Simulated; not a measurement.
# Mo2Se4, PBE with spin-orbit coupling: a self-consistent calculation at fixed positions

Program: an electronic-structure code (development build), plane waves with its own PAW datasets. The cell is a known structure type with other elements put in, at an estimated volume. It was generated, and needn't be a real material.

## Input

Lengths are in Å, energies in eV and positions fractional. Keys for the starting density, mixing and convergence are left out.

```yaml
crystal:
  lattice:
    - [3.235296, 0.0, 0.0]
    - [-1.617648, 2.801853, 0.0]
    - [0.0, 0.0, 12.775574]
  atoms:
    - { symbol: Mo, position: [0.33333, 0.66667, 0.25], spin: 2, spin_axis: [0.0, 0.0, 1.0] }
    - { symbol: Mo, position: [0.66666, 0.33333, 0.75], spin: 2, spin_axis: [0.0, 0.0, 1.0] }
    - { symbol: Se, position: [0.33333, 0.66667, 0.6211] }
    - { symbol: Se, position: [0.66666, 0.33333, 0.1211] }
    - { symbol: Se, position: [0.33333, 0.66667, 0.8789] }
    - { symbol: Se, position: [0.66667, 0.33334, 0.3789] }
kpoints:
  mp_grid: { grid: [6, 6, 2], shift: [0.0, 0.0, 0.0] }
magnetization:
  noncollinear: true
  spin_orbit: true
scf:
  occupations: { method: cold, width: 0.0141 }
hamiltonian:
  pseudopotentials: { kind: paw_fr }
  xc: pbe
basis:
  ecutwfc: 420
```

## Result

- Free energy: -31795.1371 eV per cell, -5299.1895 eV per atom (its zero depends on the PAW datasets)
- Energy extrapolated to zero smearing: -31795.1371 eV per cell
- Valence electrons: 92
- k-points at the start of the run: 14
- Spin: spinor wavefunctions, with every site's spin moment under 0.01 μB

Electrons near each atom are the smooth valence density's integral over a sphere (radii in Å: Mo 1.40, Se 1.40). The spheres may overlap, only waves up to 11 Å⁻¹ are summed, and the values aren't ionic charges.

| Atom | Electrons |
|---|---|
| Mo 1 | 12.87 |
| Mo 2 | 12.87 |
| Se 3 | 15.23 |
| Se 4 | 15.23 |
| Se 5 | 15.23 |
| Se 6 | 15.23 |

Long-wave Fourier components of the smooth valence density, as its integral over the cell times exp(-iG·r), in electrons:

| h k l | d, Å | Re | Im |
|---|---|---|---|
| 0 0 2 | 6.388 | -21.3 | 0.00 |
| 0 0 4 | 3.194 | -28.5 | 0.00 |
| 1 0 0 | 2.802 | -28.0 | 0.00 |
| 1 -1 0 | 2.802 | -28.0 | 0.00 |
| 0 1 0 | 2.802 | -28.0 | 0.00 |
| 0 1 1 | 2.737 | -12.4 | 0.00 |
| 0 1 -1 | 2.737 | 12.4 | 0.00 |
| 1 0 1 | 2.737 | 12.4 | 0.00 |
| 1 0 -1 | 2.737 | -12.4 | 0.00 |
| 1 -1 1 | 2.737 | -12.4 | 0.00 |
| 1 -1 -1 | 2.737 | 12.4 | 0.00 |
| 1 0 2 | 2.566 | 5.40 | 0.00 |
| 1 0 -2 | 2.566 | 5.40 | 0.00 |
| 1 -1 2 | 2.566 | 5.40 | 0.00 |

This state isn't known to be the ground state.
